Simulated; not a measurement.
# W2O6Na2, PBE +U: a self-consistent calculation at fixed positions

Program: an electronic-structure code (development build), plane waves with its own PAW datasets. The cell is a known structure type with other elements put in, at an estimated volume. It was generated, and needn't be a real material.

## Input

Lengths are in Å, energies in eV and positions fractional. Keys for the starting density, mixing and convergence are left out.

```yaml
crystal:
  lattice:
    - [3.88052633, 0.0, 0.0]
    - [0.0, 3.88052633, 0.0]
    - [0.0, 0.0, 7.76105265]
  atoms:
    - { symbol: W, position: [0.0, 0.0, 0.0], spin: 1.0 }
    - { symbol: W, position: [0.0, 0.0, 0.5], spin: 1.0 }
    - { symbol: O, position: [0.5, 0.0, 0.0] }
    - { symbol: O, position: [0.5, 0.0, 0.5] }
    - { symbol: O, position: [0.0, 0.5, 0.0] }
    - { symbol: O, position: [0.0, 0.5, 0.5] }
    - { symbol: O, position: [0.0, 0.0, 0.25] }
    - { symbol: O, position: [0.0, 0.0, 0.75] }
    - { symbol: Na, position: [0.5, 0.5, 0.25] }
    - { symbol: Na, position: [0.5, 0.5, 0.75] }
kpoints:
  mp_grid: { grid: [5, 5, 3], shift: [0.0, 0.0, 0.0] }
magnetization:
  spin_polarized: true
scf:
  occupations: { method: fermi_dirac, width: 0.0179 }
hamiltonian:
  pseudopotentials: { kind: paw }
  xc: pbe
  hubbard:
    projectors: all-electron-ortho-atomic
    sites: [{ species: W, l: d, u_eff: 3.61 }]
basis:
  ecutwfc: 420
```

## Result

- Free energy: -27144.7679 eV per cell, -2714.4768 eV per atom (its zero depends on the PAW datasets)
- Energy extrapolated to zero smearing: -27144.7672 eV per cell
- Valence electrons: 82
- k-points at the start of the run: 38 (the crystal's symmetry wasn't imposed)
- Spin: collinear
- Total spin moment of the cell: about 1.6 μB

Electrons near each atom are the smooth valence density's integral over a sphere (radii in Å: W 1.40, O 0.95, Na 1.40). The spheres may overlap, only waves up to 11 Å⁻¹ are summed, and the values aren't ionic charges. The spin moments are the program's own, from other spheres that don't overlap.

| Atom | Electrons | Spin moment, μB |
|---|---|---|
| W 1 | 13.35 | 0.39 |
| W 2 | 13.35 | 0.40 |
| O 3 | 5.82 | -0.01 |
| O 4 | 5.82 | -0.02 |
| O 5 | 5.82 | -0.01 |
| O 6 | 5.82 | -0.02 |
| O 7 | 5.82 | -0.04 |
| O 8 | 5.82 | -0.04 |
| Na 9 | 8.23 | 0.00 |
| Na 10 | 8.23 | 0.00 |

Long-wave Fourier components of the smooth valence density, as its integral over the cell times exp(-iG·r), in electrons:

| h k l | d, Å | Re | Im |
|---|---|---|---|
| 0 1 0 | 3.881 | 13.7 | 0.00 |
| 1 0 0 | 3.881 | 13.7 | 0.00 |
| 0 0 2 | 3.881 | 13.7 | 0.00 |
| 1 1 0 | 2.744 | 17.2 | 0.00 |
| 1 -1 0 | 2.744 | 17.2 | 0.00 |
| 0 1 2 | 2.744 | 17.2 | 0.00 |
| 0 1 -2 | 2.744 | 17.2 | 0.00 |
| 1 0 2 | 2.744 | 17.2 | 0.00 |
| 1 0 -2 | 2.744 | 17.2 | 0.00 |
| 0 0 3 | 2.587 | 0.04 | 0.00 |
| 1 1 2 | 2.240 | -22.8 | 0.00 |
| 1 1 -2 | 2.240 | -22.8 | 0.00 |
| 1 -1 2 | 2.240 | -22.8 | 0.00 |
| 1 -1 -2 | 2.240 | -22.8 | 0.00 |

This state isn't known to be the ground state.
